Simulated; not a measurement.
# Ba4Cu2DyRhF12, r2SCAN +U: a self-consistent calculation at fixed positions

Program: an electronic-structure code (development build), plane waves with its own PAW datasets. The cell is a crystal's, with a point defect. It was generated, and needn't be a real material.

## Input

Lengths are in Å, energies in eV and positions fractional. Keys for the starting density, mixing and convergence are left out.

```yaml
crystal:
  lattice:
    - [-3.048098, 8.741092, 4.606022]
    - [5.81148, -0.033213, -0.119241]
    - [2.981672, 2.838383, -4.503249]
  atoms:
    - { symbol: Ba, position: [0.386998, 0.270743, 0.851851] }
    - { symbol: Ba, position: [0.885189, 0.22631, 0.407423] }
    - { symbol: Ba, position: [0.140184, 0.763167, 0.61563] }
    - { symbol: Ba, position: [0.618797, 0.71361, 0.17083] }
    - { symbol: Cu, position: [0.994274, 0.983481, 0.008323], spin: 1.0 }
    - { symbol: Cu, position: [0.481733, 0.01735, 0.46886], spin: 1.0 }
    - { symbol: Dy, position: [0.254084, 0.485908, 0.243347], spin: 5.0 }
    - { symbol: Rh, position: [0.758129, 0.535779, 0.723254], spin: 1.0 }
    - { symbol: F, position: [0.112122, 0.283178, 0.102057] }
    - { symbol: F, position: [0.607666, 0.283277, 0.598068] }
    - { symbol: F, position: [0.144211, 0.734625, 0.134541] }
    - { symbol: F, position: [0.637446, 0.771898, 0.614866] }
    - { symbol: F, position: [0.390285, 0.715024, 0.372969] }
    - { symbol: F, position: [0.874781, 0.726652, 0.862142] }
    - { symbol: F, position: [0.357648, 0.221704, 0.386066] }
    - { symbol: F, position: [0.854493, 0.246238, 0.859428] }
    - { symbol: F, position: [0.129589, 0.268343, 0.604435] }
    - { symbol: F, position: [0.658663, 0.316623, 0.074614] }
    - { symbol: F, position: [0.358464, 0.725679, 0.915321] }
    - { symbol: F, position: [0.86052, 0.724119, 0.410081] }
kpoints:
  mp_grid: { grid: [2, 4, 4], shift: [0.5, 0.5, 0.5] }
magnetization:
  spin_polarized: true
scf:
  occupations: { method: fermi_dirac }
hamiltonian:
  pseudopotentials: { kind: paw }
  xc: r2scan
  hubbard:
    projectors: all-electron-ortho-atomic
    sites:
      - { species: Cu, l: d, u_eff: 1.31 }
      - { species: Dy, l: f, u_eff: 3.35 }
      - { species: Rh, l: d, u_eff: 3.35 }
basis:
  ecutwfc: 500
```

## Result

- Free energy: -63883.0962 eV per cell, -3194.1548 eV per atom (its zero depends on the PAW datasets)
- Energy extrapolated to zero smearing: -63882.9832 eV per cell
- Valence electrons: 199
- k-points at the start of the run: 16
- Spin: collinear
- Total spin moment of the cell: about 6.7 μB

Electrons near each atom are the smooth valence density's integral over a sphere (radii in Å: Ba 1.40, Cu 1.40, Dy 1.40, Rh 1.40, F 0.96). The spheres may overlap, only waves up to 11 Å⁻¹ are summed, and the values aren't ionic charges. The spin moments are the program's own, from other spheres that don't overlap.

| Atom | Electrons | Spin moment, μB |
|---|---|---|
| Ba 1 | 7.39 | 0.02 |
| Ba 2 | 7.32 | 0.01 |
| Ba 3 | 7.39 | 0.01 |
| Ba 4 | 7.35 | 0.01 |
| Cu 5 | 18.37 | 0.02 |
| Cu 6 | 18.70 | 0.01 |
| Dy 7 | 19.10 | 4.48 |
| Rh 8 | 17.30 | 1.01 |
| F 9 | 6.81 | 0.01 |
| F 10 | 6.76 | 0.03 |
| F 11 | 6.82 | 0.02 |
| F 12 | 6.77 | 0.03 |
| F 13 | 6.83 | 0.01 |
| F 14 | 6.84 | 0.02 |
| F 15 | 6.88 | 0.01 |
| F 16 | 6.76 | 0.03 |
| F 17 | 6.76 | 0.00 |
| F 18 | 6.75 | 0.01 |
| F 19 | 6.83 | 0.00 |
| F 20 | 6.82 | 0.01 |

Long-wave Fourier components of the smooth valence density, as its integral over the cell times exp(-iG·r), in electrons:

| h k l | d, Å | Re | Im |
|---|---|---|---|
| 1 0 0 | 9.794 | -0.30 | -3.76 |
| 0 0 1 | 5.258 | -5.77 | -5.09 |
| 0 1 1 | 5.003 | -3.19 | 2.99 |
| 1 -1 -1 | 4.963 | -6.73 | 2.87 |
| 1 -1 0 | 4.946 | 6.37 | -1.98 |
| 2 0 0 | 4.897 | -3.13 | 7.64 |
| 1 0 1 | 4.820 | 0.78 | 3.42 |
| 0 1 0 | 4.780 | -5.59 | 2.02 |
| 1 0 -1 | 4.466 | 66.3 | -6.27 |
| 2 -1 0 | 4.122 | 62.7 | 10.1 |
| 1 1 1 | 4.078 | 63.7 | 3.47 |
| 2 -1 -1 | 4.013 | 5.27 | -0.50 |
| 1 1 0 | 3.849 | -1.95 | 1.77 |
| 2 0 1 | 3.759 | -2.77 | -4.91 |

This state isn't known to be the ground state. An open f shell has many self-consistent states, and a run often ends in a higher one.
